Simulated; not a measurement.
# N2Os3, r2SCAN: a self-consistent calculation at fixed positions

Program: an electronic-structure code (development build), plane waves with its own PAW datasets. The cell is a crystal's, with a point defect. It was generated, and needn't be a real material.

## Input

Lengths are in Å, energies in eV and positions fractional. Keys for the starting density, mixing and convergence are left out.

```yaml
crystal:
  lattice:
    - [2.786243, -0.027259, -0.017661]
    - [-0.047208, 4.792125, 0.003736]
    - [-0.028221, 0.003447, 4.391328]
  atoms:
    - { symbol: "N", position: [0.027011, 0.052387, 0.029759] }
    - { symbol: "N", position: [0.50459, 0.508562, 0.494271] }
    - { symbol: Os, position: [0.44546, 0.116094, 0.724613] }
    - { symbol: Os, position: [0.985623, 0.637123, 0.797577] }
    - { symbol: Os, position: [0.461323, 0.893154, 0.269183] }
kpoints:
  mp_grid: { grid: [6, 4, 4], shift: [0.0, 0.0, 0.0] }
magnetization:
  spin_polarized: false
scf:
  occupations: { method: fermi_dirac }
  lower_state_search: "off"
hamiltonian:
  pseudopotentials: { kind: paw }
  xc: r2scan
basis:
  ecutwfc: 500
```

## Result

- Free energy: -34955.6557 eV per cell, -6991.1311 eV per atom (its zero depends on the PAW datasets)
- Energy extrapolated to zero smearing: -34955.6097 eV per cell
- Valence electrons: 58
- k-points at the start of the run: 52
- Spin: not polarised

Electrons near each atom are the smooth valence density's integral over a sphere (radii in Å: N 1.02, Os 1.40). The spheres may overlap, only waves up to 11 Å⁻¹ are summed, and the values aren't ionic charges.

| Atom | Electrons |
|---|---|
| N 1 | 5.56 |
| N 2 | 5.00 |
| Os 3 | 15.86 |
| Os 4 | 15.32 |
| Os 5 | 15.97 |

Long-wave Fourier components of the smooth valence density, as its integral over the cell times exp(-iG·r), in electrons:

| h k l | d, Å | Re | Im |
|---|---|---|---|
| 0 1 0 | 4.791 | 10.7 | 7.83 |
| 0 0 1 | 4.391 | 0.04 | 10.5 |
| 0 1 1 | 3.240 | 7.71 | -5.67 |
| 0 1 -1 | 3.235 | -2.37 | 8.04 |
| 1 0 0 | 2.786 | -7.73 | -4.59 |
| 1 -1 0 | 2.429 | -8.47 | -8.51 |
| 0 2 0 | 2.396 | 6.15 | -8.83 |
| 1 1 0 | 2.388 | -10.5 | 0.34 |
| 1 0 -1 | 2.366 | 8.95 | -6.10 |
| 1 0 1 | 2.339 | 8.72 | 6.44 |
| 0 0 2 | 2.196 | -12.1 | 2.19 |
| 1 -1 -1 | 2.136 | -11.8 | 0.71 |
| 1 -1 1 | 2.115 | 11.8 | -1.63 |
| 1 1 -1 | 2.107 | 10.3 | 6.50 |

This state isn't known to be the ground state.
